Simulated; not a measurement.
# LaAg, r2SCAN: a self-consistent calculation at fixed positions

Program: an electronic-structure code (development build), plane waves with its own PAW datasets. The cell is strained, with displaced atoms. It was generated, and needn't be a real material.

## Input

Lengths are in Å, energies in eV and positions fractional. Keys for the starting density, mixing and convergence are left out.

```yaml
crystal:
  lattice:
    - [3.809918, 0.010445, -0.013962]
    - [0.010445, 3.823441, -0.015467]
    - [-0.013962, -0.015467, 3.807913]
  atoms:
    - { symbol: La, position: [0.533468, 0.494492, 0.539493] }
    - { symbol: Ag, position: [0.031082, 0.97571, 0.895447] }
kpoints:
  mp_grid: { grid: [5, 5, 5], shift: [0.0, 0.0, 0.0] }
magnetization:
  spin_polarized: false
scf:
  occupations: { method: tetrahedron }
  lower_state_search: "off"
hamiltonian:
  pseudopotentials: { kind: paw }
  xc: r2scan
basis:
  ecutwfc: 500
```

## Result

- Free energy: -13868.8249 eV per cell, -6934.4125 eV per atom (its zero depends on the PAW datasets)
- Valence electrons: 30
- k-points at the start of the run: 63
- Spin: not polarised

Electrons near each atom are the smooth valence density's integral over a sphere (radii in Å: La 1.40, Ag 1.40). The spheres may overlap, only waves up to 11 Å⁻¹ are summed, and the values aren't ionic charges.

| Atom | Electrons |
|---|---|
| La 1 | 8.21 |
| Ag 2 | 18.17 |

Long-wave Fourier components of the smooth valence density, as its integral over the cell times exp(-iG·r), in electrons:

| h k l | d, Å | Re | Im |
|---|---|---|---|
| 0 1 0 | 3.823 | 8.94 | 2.05 |
| 1 0 0 | 3.810 | 8.94 | -1.68 |
| 0 0 1 | 3.808 | 6.20 | 10.3 |
| 0 1 -1 | 2.709 | 13.3 | -4.71 |
| 1 1 0 | 2.706 | 14.8 | -1.06 |
| 1 0 -1 | 2.703 | 10.9 | -8.61 |
| 1 -1 0 | 2.691 | 14.0 | -4.72 |
| 0 1 1 | 2.687 | 11.1 | 7.69 |
| 1 0 1 | 2.683 | 13.2 | 3.74 |
| 1 1 -1 | 2.217 | 5.11 | -6.22 |
| 1 -1 1 | 2.198 | 7.08 | 3.81 |
| 1 -1 -1 | 2.197 | 2.94 | -7.87 |
| 1 1 1 | 2.195 | 5.73 | 6.21 |
| 0 2 0 | 1.912 | 8.56 | 2.43 |

This state isn't known to be the ground state.
